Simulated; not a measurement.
# Cr2F5, PBE with spin-orbit coupling: a self-consistent calculation at fixed positions

Program: an electronic-structure code (development build), plane waves with its own PAW datasets. The cell is a crystal's, with a point defect. It was generated, and needn't be a real material. It carries a charge of -1 e.

## Input

Lengths are in Å, energies in eV and positions fractional. Keys for the starting density, mixing and convergence are left out.

```yaml
crystal:
  lattice:
    - [4.648099, 0.080584, 0.137182]
    - [-2.176262, 1.350329, 4.238332]
    - [2.254261, -4.110335, 0.061837]
  atoms:
    - { symbol: Cr, position: [0.968424, 0.97581, 0.02309], spin: 3, spin_axis: [0.99941, 0.01733, 0.0295] }
    - { symbol: Cr, position: [0.482079, 0.398752, 0.447058], spin: 3, spin_axis: [0.99941, 0.01733, 0.0295] }
    - { symbol: F, position: [0.936752, 0.741238, 0.209646] }
    - { symbol: F, position: [0.255104, 0.732656, 0.600839] }
    - { symbol: F, position: [0.616374, 0.738992, 0.860753] }
    - { symbol: F, position: [0.115912, 0.226524, 0.784287] }
    - { symbol: F, position: [0.744605, 0.214766, 0.403264] }
kpoints:
  mp_grid: { grid: [5, 4, 5], shift: [0.5, 0.5, 0.0] }
magnetization:
  noncollinear: true
  spin_orbit: true
scf:
  occupations: { method: fermi_dirac }
hamiltonian:
  pseudopotentials: { kind: paw_fr }
  xc: pbe
total_charge: -1
basis:
  ecutwfc: 420
```

## Result

- Free energy: -10789.4265 eV per cell, -1541.3466 eV per atom (its zero depends on the PAW datasets)
- Energy extrapolated to zero smearing: -10789.4108 eV per cell
- Valence electrons: 64
- k-points at the start of the run: 100
- Spin: spinor wavefunctions
- Total spin moment of the cell: about (0.0, 0.0, 0.1) μB

Electrons near each atom are the smooth valence density's integral over a sphere (radii in Å: Cr 1.40, F 0.96). The spheres may overlap, only waves up to 11 Å⁻¹ are summed, and the values aren't ionic charges. The spin moments are the program's own, under a smooth weight round each atom that overlaps its neighbours', so an atom can show some of a neighbour's spin and they needn't add up to the total.

| Atom | Electrons | Spin moment (x, y, z), μB |
|---|---|---|
| Cr 1 | 15.80 | -1.60, 1.00, -2.05 |
| Cr 2 | 14.28 | 1.70, -1.06, 2.21 |
| F 3 | 6.87 | -0.22, 0.14, -0.28 |
| F 4 | 6.77 | -0.01, 0.00, -0.01 |
| F 5 | 6.80 | -0.09, 0.05, -0.11 |
| F 6 | 6.87 | -0.07, 0.05, -0.09 |
| F 7 | 6.94 | 0.04, -0.03, 0.06 |

Long-wave Fourier components of the smooth valence density, as the integral over the cell of the density times exp(-iG·r), in electrons:

| h k l | d, Å | Re | Im |
|---|---|---|---|
| 0 1 0 | 4.299 | 2.93 | 1.53 |
| 1 0 0 | 3.977 | 5.03 | 3.12 |
| 0 0 1 | 3.947 | -2.61 | -0.24 |
| 1 -1 1 | 3.762 | 1.69 | 7.10 |
| 0 1 -1 | 3.492 | 18.8 | 10.3 |
| 1 0 1 | 3.472 | 28.7 | 2.75 |
| 1 -1 0 | 3.386 | 17.9 | -0.39 |
| 1 1 0 | 2.604 | 15.9 | 6.74 |
| 0 1 1 | 2.544 | 12.5 | 9.98 |
| 1 -2 1 | 2.450 | 6.55 | -3.85 |
| 1 0 -1 | 2.412 | 7.41 | 6.16 |
| 1 -1 2 | 2.341 | 0.37 | 4.35 |
| 2 -1 1 | 2.320 | 5.87 | -1.93 |
| 1 1 1 | 2.217 | 4.56 | -10.7 |

This state isn't known to be the ground state.
